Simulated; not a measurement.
# Cl6Rh2Se4Ga2Cd, a composed functional: a self-consistent calculation at fixed positions

Program: an electronic-structure code (development build), plane waves with its own PAW datasets. The cell is a stack of two films. It was generated, and needn't be a real material.

## Input

Lengths are in Å, energies in eV and positions fractional. Keys for the starting density, mixing and convergence are left out.

```yaml
crystal:
  lattice:
    - [5.792783, -0.012241, -0.013037]
    - [0.479278, 5.710383, 0.00127]
    - [-0.024824, 0.004524, 11.128636]
  atoms:
    - { symbol: Cl, position: [0.106919, 0.769045, 0.407548] }
    - { symbol: Cl, position: [0.869608, 0.087499, 0.200304] }
    - { symbol: Cl, position: [0.355517, 0.999329, 0.05576] }
    - { symbol: Cl, position: [0.585692, 0.710903, 0.275289] }
    - { symbol: Cl, position: [0.134789, 0.593019, 0.117203] }
    - { symbol: Cl, position: [0.34077, 0.187674, 0.344955] }
    - { symbol: Rh, position: [0.720279, 0.969254, 0.388204] }
    - { symbol: Rh, position: [0.258769, 0.870654, 0.225894] }
    - { symbol: Se, position: [0.207583, 0.110538, 0.77467] }
    - { symbol: Se, position: [0.205043, 0.636095, 0.544132] }
    - { symbol: Se, position: [0.711703, 0.60804, 0.765646] }
    - { symbol: Se, position: [0.683136, 0.108627, 0.557879] }
    - { symbol: Ga, position: [0.448065, 0.852864, 0.661908] }
    - { symbol: Ga, position: [0.471307, 0.335911, 0.897422] }
    - { symbol: Cd, position: [0.94074, 0.855819, 0.891974] }
kpoints:
  mp_grid: { grid: [3, 3, 2], shift: [0.5, 0.5, 0.5] }
magnetization:
  spin_polarized: false
scf:
  occupations: { method: fermi_dirac }
  lower_state_search: "off"
hamiltonian:
  pseudopotentials: { kind: paw }
  xc:
    exchange: { pbe: { weight: 1.0, kappa: 0.836, mu: 0.1768 } }
    correlation: lda
basis:
  ecutwfc: 420
```

## Result

- Free energy: -57185.4247 eV per cell, -3812.3616 eV per atom (its zero depends on the PAW datasets)
- Energy extrapolated to zero smearing: -57185.3365 eV per cell
- Valence electrons: 186
- k-points at the start of the run: 9
- Spin: not polarised

Electrons near each atom are the smooth valence density's integral over a sphere (radii in Å: Cl 1.28, Rh 1.40, Se 1.40, Ga 1.40, Cd 1.40). The spheres may overlap, only waves up to 11 Å⁻¹ are summed, and the values aren't ionic charges.

| Atom | Electrons |
|---|---|
| Cl 1 | 7.06 |
| Cl 2 | 6.26 |
| Cl 3 | 6.41 |
| Cl 4 | 6.62 |
| Cl 5 | 6.34 |
| Cl 6 | 6.28 |
| Rh 7 | 16.83 |
| Rh 8 | 16.99 |
| Se 9 | 15.18 |
| Se 10 | 15.88 |
| Se 11 | 15.17 |
| Se 12 | 15.54 |
| Ga 13 | 12.42 |
| Ga 14 | 11.76 |
| Cd 15 | 18.68 |

Long-wave Fourier components of the smooth valence density, as its integral over the cell times exp(-iG·r), in electrons:

| h k l | d, Å | Re | Im |
|---|---|---|---|
| 0 0 1 | 11.129 | -14.1 | 15.1 |
| 1 0 0 | 5.774 | -10.2 | -10.2 |
| 0 1 0 | 5.711 | 45.4 | 34.1 |
| 0 0 2 | 5.564 | -19.5 | 17.3 |
| 1 0 -1 | 5.134 | 21.4 | -4.78 |
| 1 0 1 | 5.115 | 3.35 | -12.3 |
| 0 1 1 | 5.083 | -2.88 | -18.3 |
| 0 1 -1 | 5.080 | -13.4 | 6.84 |
| 1 1 0 | 4.237 | 6.70 | 19.4 |
| 1 0 -2 | 4.016 | 24.0 | -3.18 |
| 1 0 2 | 3.997 | -13.4 | 15.8 |
| 0 1 2 | 3.987 | -2.86 | -0.65 |
| 0 1 -2 | 3.984 | -11.5 | -16.4 |
| 1 1 -1 | 3.963 | -8.08 | -2.32 |

This state isn't known to be the ground state.
